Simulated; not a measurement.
# Sr2Co2Cl6, revPBE: a self-consistent calculation at fixed positions

Program: an electronic-structure code (development build), plane waves with its own PAW datasets. The cell is a known structure type with other elements put in, at an estimated volume. It was generated, and needn't be a real material.

## Input

Lengths are in Å, energies in eV and positions fractional. Keys for the starting density, mixing and convergence are left out.

```yaml
crystal:
  lattice:
    - [6.72763818, 0.0, 0.0]
    - [-3.36381909, 5.82630973, 0.0]
    - [0.0, 0.0, 5.29631853]
  atoms:
    - { symbol: Sr, position: [0.33333, 0.66667, 0.24064] }
    - { symbol: Sr, position: [0.66667, 0.33333, 0.74064] }
    - { symbol: Co, position: [0.0, 0.0, 0.99046] }
    - { symbol: Co, position: [0.0, 0.0, 0.49046] }
    - { symbol: Cl, position: [0.16846, 0.33692, 0.73768] }
    - { symbol: Cl, position: [0.66308, 0.83154, 0.74047] }
    - { symbol: Cl, position: [0.16846, 0.83154, 0.74047] }
    - { symbol: Cl, position: [0.83154, 0.66308, 0.24047] }
    - { symbol: Cl, position: [0.33692, 0.16846, 0.24047] }
    - { symbol: Cl, position: [0.83154, 0.16846, 0.24047] }
kpoints:
  mp_grid: { grid: [3, 3, 4], shift: [0.0, 0.0, 0.0] }
magnetization:
  spin_polarized: false
scf:
  occupations: { method: fermi_dirac }
  lower_state_search: "off"
hamiltonian:
  pseudopotentials: { kind: paw }
  xc: revpbe
basis:
  ecutwfc: 420
```

## Result

- Free energy: -23861.3923 eV per cell, -2386.1392 eV per atom (its zero depends on the PAW datasets)
- Energy extrapolated to zero smearing: -23861.2207 eV per cell
- Valence electrons: 96
- k-points at the start of the run: 14
- Spin: not polarised

Electrons near each atom are the smooth valence density's integral over a sphere (radii in Å: Sr 1.40, Co 1.39, Cl 1.28). The spheres may overlap, only waves up to 11 Å⁻¹ are summed, and the values aren't ionic charges.

| Atom | Electrons |
|---|---|
| Sr 1 | 7.89 |
| Sr 2 | 7.89 |
| Co 3 | 16.81 |
| Co 4 | 16.82 |
| Cl 5 | 6.33 |
| Cl 6 | 6.33 |
| Cl 7 | 6.33 |
| Cl 8 | 6.33 |
| Cl 9 | 6.33 |
| Cl 10 | 6.33 |

Long-wave Fourier components of the smooth valence density, as its integral over the cell times exp(-iG·r), in electrons:

| h k l | d, Å | Re | Im |
|---|---|---|---|
| 0 1 0 | 5.826 | 28.9 | 0.00 |
| 1 0 0 | 5.826 | 28.9 | 0.00 |
| 1 -1 0 | 5.826 | 28.9 | 0.00 |
| 0 0 1 | 5.296 | -0.10 | -0.01 |
| 0 1 1 | 3.919 | 1.84 | 0.17 |
| 0 1 -1 | 3.919 | -1.75 | 0.16 |
| 1 0 1 | 3.919 | -1.84 | -0.03 |
| 1 0 -1 | 3.919 | 1.76 | -0.02 |
| 1 -1 1 | 3.919 | 1.76 | 0.02 |
| 1 -1 -1 | 3.919 | -1.84 | 0.03 |
| 1 1 0 | 3.364 | 28.8 | 0.00 |
| 1 -2 0 | 3.364 | 28.8 | 0.00 |
| 2 -1 0 | 3.364 | 28.8 | 0.00 |
| 0 2 0 | 2.913 | 10.3 | 0.00 |

This state isn't known to be the ground state.
